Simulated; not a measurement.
# S8Pd2K4, a composed functional: a self-consistent calculation at fixed positions

Program: an electronic-structure code (development build), plane waves with its own PAW datasets. The cell is a slab in vacuum. It was generated, and needn't be a real material.

## Input

Lengths are in Å, energies in eV and positions fractional. Keys for the starting density, mixing and convergence are left out.

```yaml
crystal:
  lattice:
    - [7.362244, 0.0, 0.0]
    - [2.889508, 7.951648, 0.0]
    - [0.0, 0.0, 14.468104]
  atoms:
    - { symbol: S, position: [0.513131, 0.781215, 0.039734] }
    - { symbol: S, position: [0.598005, 0.38473, 0.18241] }
    - { symbol: S, position: [0.090126, 0.400508, 0.169695] }
    - { symbol: S, position: [0.358898, 0.98114, 0.279692] }
    - { symbol: Pd, position: [0.951394, 0.051001, 0.049506] }
    - { symbol: Pd, position: [0.937548, 0.846708, 0.378629] }
    - { symbol: K, position: [0.826561, 0.461147, 0.026486] }
    - { symbol: K, position: [0.232068, 0.698145, 0.163275] }
    - { symbol: K, position: [0.907617, 0.233801, 0.312436] }
    - { symbol: K, position: [0.442113, 0.13452, 0.10174] }
    - { symbol: S, position: [0.77086, 0.568866, 0.397751] }
    - { symbol: S, position: [0.834331, 0.95715, 0.203528] }
    - { symbol: S, position: [0.648648, 0.100696, 0.436486] }
    - { symbol: S, position: [0.279718, 0.616815, 0.389047] }
kpoints:
  mp_grid: { grid: [3, 3, 1], shift: [0.5, 0.0, 0.0] }
magnetization:
  spin_polarized: false
scf:
  occupations: { method: fermi_dirac }
  lower_state_search: "off"
hamiltonian:
  pseudopotentials: { kind: paw }
  xc: { exchange: r2scan, correlation: pbe }
basis:
  ecutwfc: 500
```

## Result

- Free energy: -27377.3494 eV per cell, -1955.5250 eV per atom (its zero depends on the PAW datasets)
- Energy extrapolated to zero smearing: -27376.8789 eV per cell
- Valence electrons: 120
- k-points at the start of the run: 5
- Spin: not polarised

Electrons near each atom are the smooth valence density's integral over a sphere (radii in Å: S 1.32, Pd 1.40, K 1.40). The spheres may overlap, only waves up to 11 Å⁻¹ are summed, and the values aren't ionic charges.

| Atom | Electrons |
|---|---|
| S 1 | 5.04 |
| S 2 | 4.98 |
| S 3 | 5.05 |
| S 4 | 4.83 |
| Pd 5 | 16.93 |
| Pd 6 | 16.79 |
| K 7 | 7.90 |
| K 8 | 7.87 |
| K 9 | 7.90 |
| K 10 | 7.89 |
| S 11 | 4.83 |
| S 12 | 5.02 |
| S 13 | 4.90 |
| S 14 | 4.85 |

Long-wave Fourier components of the smooth valence density, as its integral over the cell times exp(-iG·r), in electrons:

| h k l | d, Å | Re | Im |
|---|---|---|---|
| 0 0 1 | 14.468 | 17.5 | -72.4 |
| 0 1 0 | 7.952 | 19.9 | 3.67 |
| 0 0 2 | 7.234 | 9.67 | -3.18 |
| 0 1 1 | 6.968 | 6.56 | -24.2 |
| 0 1 -1 | 6.968 | 1.29 | -2.69 |
| 1 0 0 | 6.920 | 25.0 | 17.1 |
| 1 1 0 | 6.417 | 21.1 | 8.59 |
| 1 0 1 | 6.242 | 4.12 | -17.1 |
| 1 0 -1 | 6.242 | -5.43 | 12.1 |
| 1 1 1 | 5.866 | 15.3 | -30.1 |
| 1 1 -1 | 5.866 | -3.88 | -5.48 |
| 0 1 2 | 5.351 | -9.51 | 1.21 |
| 0 1 -2 | 5.351 | 20.8 | 0.35 |
| 1 0 2 | 5.000 | -7.11 | 23.7 |

This state isn't known to be the ground state.
